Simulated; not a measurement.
# Ni2O2, r2SCAN +U: a self-consistent calculation at fixed positions

Program: an electronic-structure code (development build), plane waves with its own PAW datasets. The cell is a known structure type with other elements put in, at an estimated volume. It was generated, and needn't be a real material.

## Input

Lengths are in Å, energies in eV and positions fractional. Keys for the starting density, mixing and convergence are left out.

```yaml
crystal:
  lattice:
    - [2.09805273, 2.09805273, 0.0]
    - [-2.09805273, 2.09805273, 0.0]
    - [0.0, 0.0, 4.19610546]
  atoms:
    - { symbol: Ni, position: [0.0, 0.0, 0.0], spin: 2.0 }
    - { symbol: Ni, position: [0.5, 0.5, 0.5], spin: 2.0 }
    - { symbol: O, position: [0.0, 0.0, 0.5] }
    - { symbol: O, position: [0.5, 0.5, 0.0] }
kpoints:
  mp_grid: { grid: [6, 6, 4], shift: [0.5, 0.5, 0.0] }
magnetization:
  spin_polarized: true
scf:
  occupations: { method: fermi_dirac }
hamiltonian:
  pseudopotentials: { kind: paw }
  xc: r2scan
  hubbard:
    projectors: all-electron-ortho-atomic
    sites: [{ species: Ni, l: d, u_eff: 3.82 }]
basis:
  ecutwfc: 500
```

## Result

- Free energy: -12825.8748 eV per cell, -3206.4687 eV per atom (its zero depends on the PAW datasets)
- Energy extrapolated to zero smearing: -12825.8748 eV per cell
- Valence electrons: 48
- k-points at the start of the run: 18
- Spin: collinear
- Total spin moment of the cell: about 4.0 μB

Electrons near each atom are the smooth valence density's integral over a sphere (radii in Å: Ni 1.38, O 0.95). The spheres may overlap, only waves up to 11 Å⁻¹ are summed, and the values aren't ionic charges. The spin moments are the program's own, from other spheres that don't overlap.

| Atom | Electrons | Spin moment, μB |
|---|---|---|
| Ni 1 | 17.53 | 1.74 |
| Ni 2 | 17.53 | 1.74 |
| O 3 | 5.77 | 0.20 |
| O 4 | 5.77 | 0.20 |

Long-wave Fourier components of the smooth valence density, as its integral over the cell times exp(-iG·r), in electrons:

| h k l | d, Å | Re | Im |
|---|---|---|---|
| 0 1 1 | 2.423 | 16.4 | 0.00 |
| 0 1 -1 | 2.423 | 16.4 | 0.00 |
| 1 0 1 | 2.423 | 16.4 | 0.00 |
| 1 0 -1 | 2.423 | 16.4 | 0.00 |
| 0 0 2 | 2.098 | 28.2 | 0.00 |
| 1 1 0 | 2.098 | 28.2 | 0.00 |
| 1 -1 0 | 2.098 | 28.2 | 0.00 |
| 0 2 0 | 1.484 | 19.1 | 0.00 |
| 1 1 2 | 1.484 | 19.1 | 0.00 |
| 1 1 -2 | 1.484 | 19.1 | 0.00 |
| 1 -1 2 | 1.484 | 19.1 | 0.00 |
| 1 -1 -2 | 1.484 | 19.1 | 0.00 |
| 2 0 0 | 1.484 | 19.1 | 0.00 |
| 0 1 3 | 1.265 | 10.1 | 0.00 |

This state isn't known to be the ground state.
